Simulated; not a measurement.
# C4Ge4Al2, PBE: a self-consistent calculation at fixed positions

Program: an electronic-structure code (development build), plane waves with its own PAW datasets. The cell is a known structure type with other elements put in, at an estimated volume. It was generated, and needn't be a real material.

## Input

Lengths are in Å, energies in eV and positions fractional. Keys for the starting density, mixing and convergence are left out.

```yaml
crystal:
  lattice:
    - [6.048409, 0.0, 0.0]
    - [0.0, 6.048409, 0.0]
    - [0.0, 0.0, 3.697638]
  atoms:
    - { symbol: C, position: [0.17662, 0.67662, 0.5] }
    - { symbol: C, position: [0.32338, 0.17662, 0.5] }
    - { symbol: C, position: [0.82338, 0.32338, 0.5] }
    - { symbol: C, position: [0.67662, 0.82338, 0.5] }
    - { symbol: Ge, position: [0.6275, 0.1275, 0.0] }
    - { symbol: Ge, position: [0.8725, 0.6275, 0.0] }
    - { symbol: Ge, position: [0.3725, 0.8725, 0.0] }
    - { symbol: Ge, position: [0.1275, 0.3725, 0.0] }
    - { symbol: Al, position: [0.0, 0.0, 0.0] }
    - { symbol: Al, position: [0.5, 0.5, 0.0] }
kpoints:
  mp_grid: { grid: [3, 3, 5], shift: [0.5, 0.5, 0.0] }
magnetization:
  spin_polarized: false
scf:
  occupations: { method: fermi_dirac }
  lower_state_search: "off"
hamiltonian:
  pseudopotentials: { kind: paw }
  xc: pbe
basis:
  ecutwfc: 420
```

## Result

- Free energy: -19237.0687 eV per cell, -1923.7069 eV per atom (its zero depends on the PAW datasets)
- Energy extrapolated to zero smearing: -19236.9439 eV per cell
- Valence electrons: 78
- k-points at the start of the run: 9
- Spin: not polarised

Electrons near each atom are the smooth valence density's integral over a sphere (radii in Å: C 1.06, Ge 1.40, Al 1.40). The spheres may overlap, only waves up to 11 Å⁻¹ are summed, and the values aren't ionic charges.

| Atom | Electrons |
|---|---|
| C 1 | 3.21 |
| C 2 | 3.21 |
| C 3 | 3.21 |
| C 4 | 3.21 |
| Ge 5 | 13.31 |
| Ge 6 | 13.31 |
| Ge 7 | 13.31 |
| Ge 8 | 13.31 |
| Al 9 | 2.34 |
| Al 10 | 2.34 |

Long-wave Fourier components of the smooth valence density, as its integral over the cell times exp(-iG·r), in electrons:

| h k l | d, Å | Re | Im |
|---|---|---|---|
| 1 1 0 | 4.277 | -21.8 | 0.00 |
| 1 -1 0 | 4.277 | -21.8 | 0.00 |
| 0 0 1 | 3.698 | 33.9 | 0.00 |
| 0 2 0 | 3.024 | -5.83 | 0.00 |
| 2 0 0 | 3.024 | -5.83 | 0.00 |
| 1 1 1 | 2.797 | -15.6 | 0.00 |
| 1 1 -1 | 2.797 | -15.6 | 0.00 |
| 1 -1 1 | 2.797 | -15.6 | 0.00 |
| 1 -1 -1 | 2.797 | -15.6 | 0.00 |
| 1 2 0 | 2.705 | 20.4 | 0.00 |
| 1 -2 0 | 2.705 | -20.4 | 0.00 |
| 2 1 0 | 2.705 | -20.4 | 0.00 |
| 2 -1 0 | 2.705 | 20.4 | 0.00 |
| 0 2 1 | 2.341 | 2.81 | 0.00 |

This state isn't known to be the ground state.
